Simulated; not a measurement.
# Gd4O4N2, PBE: a self-consistent calculation at fixed positions

Program: an electronic-structure code (development build), plane waves with its own PAW datasets. The cell is a known structure type with other elements put in, at an estimated volume. It was generated, and needn't be a real material.

## Input

Lengths are in Å, energies in eV and positions fractional. Keys for the starting density, mixing and convergence are left out.

```yaml
crystal:
  lattice:
    - [3.71451565, 0.0, 0.0]
    - [-3.71451665, 6.43373193, 0.0]
    - [0.0, 0.0, 6.4258667]
  atoms:
    - { symbol: Gd, position: [0.33333, 0.33333, 0.2783] }
    - { symbol: Gd, position: [0.33333, 0.83333, 0.2783] }
    - { symbol: Gd, position: [0.66666, 0.166665, 0.7217] }
    - { symbol: Gd, position: [0.66666, 0.666665, 0.7217] }
    - { symbol: O, position: [0.33333, 0.33333, 0.642] }
    - { symbol: O, position: [0.33333, 0.83333, 0.642] }
    - { symbol: O, position: [0.66666, 0.166665, 0.358] }
    - { symbol: O, position: [0.66666, 0.666665, 0.358] }
    - { symbol: "N", position: [0.0, 0.0, 0.0] }
    - { symbol: "N", position: [0.0, 0.5, 0.0] }
kpoints:
  mp_grid: { grid: [6, 3, 3], shift: [0.0, 0.0, 0.0] }
magnetization:
  spin_polarized: true
scf:
  occupations: { method: fermi_dirac }
hamiltonian:
  pseudopotentials: { kind: paw }
  xc: pbe
basis:
  ecutwfc: 420
```

## Result

- Free energy: -40379.8198 eV per cell, -4037.9820 eV per atom (its zero depends on the PAW datasets)
- Energy extrapolated to zero smearing: -40379.7456 eV per cell
- Valence electrons: 106
- k-points at the start of the run: 28 (the crystal's symmetry wasn't imposed)
- Spin: collinear
- Total spin moment of the cell: about 26.0 μB

Electrons near each atom are the smooth valence density's integral over a sphere (radii in Å: Gd 1.40, O 0.95, N 1.02). The spheres may overlap, only waves up to 11 Å⁻¹ are summed, and the values aren't ionic charges. The spin moments are the program's own, from other spheres that don't overlap.

| Atom | Electrons | Spin moment, μB |
|---|---|---|
| Gd 1 | 15.89 | 6.73 |
| Gd 2 | 15.89 | 6.73 |
| Gd 3 | 15.89 | 6.73 |
| Gd 4 | 15.89 | 6.73 |
| O 5 | 5.78 | -0.02 |
| O 6 | 5.78 | -0.02 |
| O 7 | 5.78 | -0.02 |
| O 8 | 5.78 | -0.02 |
| N 9 | 4.49 | -0.83 |
| N 10 | 4.49 | -0.83 |

Long-wave Fourier components of the smooth valence density, as its integral over the cell times exp(-iG·r), in electrons:

| h k l | d, Å | Re | Im |
|---|---|---|---|
| 0 0 1 | 6.426 | -15.8 | 0.00 |
| 0 2 0 | 3.217 | -24.4 | 0.00 |
| 1 -2 0 | 3.217 | -24.4 | 0.00 |
| 1 0 0 | 3.217 | -24.4 | 0.00 |
| 0 0 2 | 3.213 | -38.3 | 0.00 |
| 0 2 1 | 2.877 | 38.2 | 0.00 |
| 0 2 -1 | 2.877 | -6.49 | 0.00 |
| 1 -2 1 | 2.877 | 38.2 | 0.00 |
| 1 -2 -1 | 2.877 | -6.49 | 0.00 |
| 1 0 1 | 2.877 | -6.49 | 0.00 |
| 1 0 -1 | 2.877 | 38.2 | 0.00 |
| 0 2 2 | 2.273 | 23.7 | 0.00 |
| 0 2 -2 | 2.273 | 18.3 | 0.00 |
| 1 -2 2 | 2.273 | 23.7 | 0.00 |

This state isn't known to be the ground state.
